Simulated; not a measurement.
# O8Cl2Bi4Dy2, PBE: a self-consistent calculation at fixed positions

Program: an electronic-structure code (development build), plane waves with its own PAW datasets. The cell is a slab in vacuum. It was generated, and needn't be a real material.

## Input

Lengths are in Å, energies in eV and positions fractional. Keys for the starting density, mixing and convergence are left out.

```yaml
crystal:
  lattice:
    - [9.092359, 0.0, 0.0]
    - [0.206926, 3.688716, 0.0]
    - [0.0, 0.0, 16.908735]
  atoms:
    - { symbol: O, position: [0.842652, 0.486284, 0.055382] }
    - { symbol: O, position: [0.862686, 0.429715, 0.262131] }
    - { symbol: O, position: [0.855338, 0.944663, 0.16525] }
    - { symbol: O, position: [0.872369, 0.899524, 0.370771] }
    - { symbol: O, position: [0.152126, 0.499597, 0.0536] }
    - { symbol: O, position: [0.181347, 0.42405, 0.267239] }
    - { symbol: O, position: [0.167218, 0.941783, 0.159189] }
    - { symbol: O, position: [0.178469, 0.880522, 0.370262] }
    - { symbol: Cl, position: [0.502736, 0.969641, 0.053984] }
    - { symbol: Cl, position: [0.516778, 0.913504, 0.265601] }
    - { symbol: Bi, position: [0.72726, 0.462458, 0.154684] }
    - { symbol: Bi, position: [0.745218, 0.381854, 0.372587] }
    - { symbol: Bi, position: [0.292979, 0.46601, 0.156107] }
    - { symbol: Bi, position: [0.30509, 0.389507, 0.36735] }
    - { symbol: Dy, position: [0.000193, 0.971951, 0.052492] }
    - { symbol: Dy, position: [0.01661, 0.94441, 0.272692] }
kpoints:
  mp_grid: { grid: [2, 5, 1], shift: [0.0, 0.0, 0.0] }
magnetization:
  spin_polarized: false
scf:
  occupations: { method: fermi_dirac }
  lower_state_search: "off"
hamiltonian:
  pseudopotentials: { kind: paw }
  xc: pbe
basis:
  ecutwfc: 420
```

## Result

- Free energy: -77492.4680 eV per cell, -4843.2792 eV per atom (its zero depends on the PAW datasets)
- Energy extrapolated to zero smearing: -77491.7788 eV per cell
- Valence electrons: 162
- k-points at the start of the run: 6
- Spin: not polarised

Electrons near each atom are the smooth valence density's integral over a sphere (radii in Å: O 0.95, Cl 1.28, Bi 1.40, Dy 1.40). The spheres may overlap, only waves up to 11 Å⁻¹ are summed, and the values aren't ionic charges.

| Atom | Electrons |
|---|---|
| O 1 | 5.70 |
| O 2 | 5.73 |
| O 3 | 5.74 |
| O 4 | 5.70 |
| O 5 | 5.64 |
| O 6 | 5.79 |
| O 7 | 5.75 |
| O 8 | 5.69 |
| Cl 9 | 6.15 |
| Cl 10 | 6.19 |
| Bi 11 | 13.01 |
| Bi 12 | 12.83 |
| Bi 13 | 12.94 |
| Bi 14 | 12.90 |
| Dy 15 | 17.96 |
| Dy 16 | 18.17 |

Long-wave Fourier components of the smooth valence density, as its integral over the cell times exp(-iG·r), in electrons:

| h k l | d, Å | Re | Im |
|---|---|---|---|
| 0 0 1 | 16.909 | 26.4 | -115 |
| 1 0 0 | 9.078 | 39.5 | -2.33 |
| 0 0 2 | 8.454 | -24.5 | -11.1 |
| 1 0 1 | 7.998 | 11.3 | -25.7 |
| 1 0 -1 | 7.998 | 16.3 | 26.5 |
| 1 0 2 | 6.187 | -2.55 | -2.58 |
| 1 0 -2 | 6.187 | -4.84 | 8.02 |
| 0 0 3 | 5.636 | 22.6 | -25.6 |
| 1 0 3 | 4.788 | 17.8 | -2.19 |
| 1 0 -3 | 4.788 | 13.3 | -1.84 |
| 2 0 0 | 4.539 | -12.9 | 6.96 |
| 2 0 1 | 4.384 | 20.8 | 11.0 |
| 2 0 -1 | 4.384 | 11.0 | -17.3 |
| 0 0 4 | 4.227 | -17.9 | -25.1 |

This state isn't known to be the ground state.
